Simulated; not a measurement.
# SmIn3, PBE: a self-consistent calculation at fixed positions

Program: an electronic-structure code (development build), plane waves with its own PAW datasets. The cell is disordered. It was generated, and needn't be a real material.

## Input

Lengths are in Å, energies in eV and positions fractional. Keys for the starting density, mixing and convergence are left out.

```yaml
crystal:
  lattice:
    - [4.779696, -0.270964, -0.101008]
    - [-0.439993, 4.424608, 0.241111]
    - [0.397534, 0.714296, 4.8731]
  atoms:
    - { symbol: Sm, position: [0.644581, 0.688035, 0.35646] }
    - { symbol: In, position: [0.198344, 0.109473, 0.43294] }
    - { symbol: In, position: [0.186498, 0.860158, 0.972991] }
    - { symbol: In, position: [0.731397, 0.119626, 0.777911] }
kpoints:
  mp_grid: { grid: [4, 4, 4], shift: [0.5, 0.0, 0.5] }
magnetization:
  spin_polarized: false
scf:
  occupations: { method: fermi_dirac }
  lower_state_search: "off"
hamiltonian:
  pseudopotentials: { kind: paw }
  xc: pbe
basis:
  ecutwfc: 420
```

## Result

- Free energy: -25032.7165 eV per cell, -6258.1791 eV per atom (its zero depends on the PAW datasets)
- Energy extrapolated to zero smearing: -25032.3250 eV per cell
- Valence electrons: 55
- k-points at the start of the run: 32
- Spin: not polarised

Electrons near each atom are the smooth valence density's integral over a sphere (radii in Å: Sm 1.40, In 1.40). The spheres may overlap, only waves up to 11 Å⁻¹ are summed, and the values aren't ionic charges.

| Atom | Electrons |
|---|---|
| Sm 1 | 13.83 |
| In 2 | 11.71 |
| In 3 | 11.70 |
| In 4 | 11.69 |

Long-wave Fourier components of the smooth valence density, as its integral over the cell times exp(-iG·r), in electrons:

| h k l | d, Å | Re | Im |
|---|---|---|---|
| 0 0 1 | 4.835 | -5.00 | -1.97 |
| 1 0 0 | 4.713 | -1.41 | 0.62 |
| 0 1 0 | 4.310 | 16.5 | 5.24 |
| 0 1 1 | 3.594 | 12.6 | 12.3 |
| 1 0 1 | 3.525 | 0.11 | -0.47 |
| 1 -1 0 | 3.488 | 6.25 | -3.87 |
| 1 0 -1 | 3.243 | 8.15 | -6.53 |
| 1 -1 -1 | 2.973 | -11.9 | 11.8 |
| 1 1 0 | 2.943 | 4.69 | -10.3 |
| 0 1 -1 | 2.939 | -5.88 | -2.01 |
| 1 1 1 | 2.755 | -1.24 | 18.4 |
| 1 -1 1 | 2.703 | -17.0 | -17.0 |
| 0 0 2 | 2.418 | 2.55 | 15.3 |
| 2 0 0 | 2.357 | -16.0 | -15.4 |

This state isn't known to be the ground state.
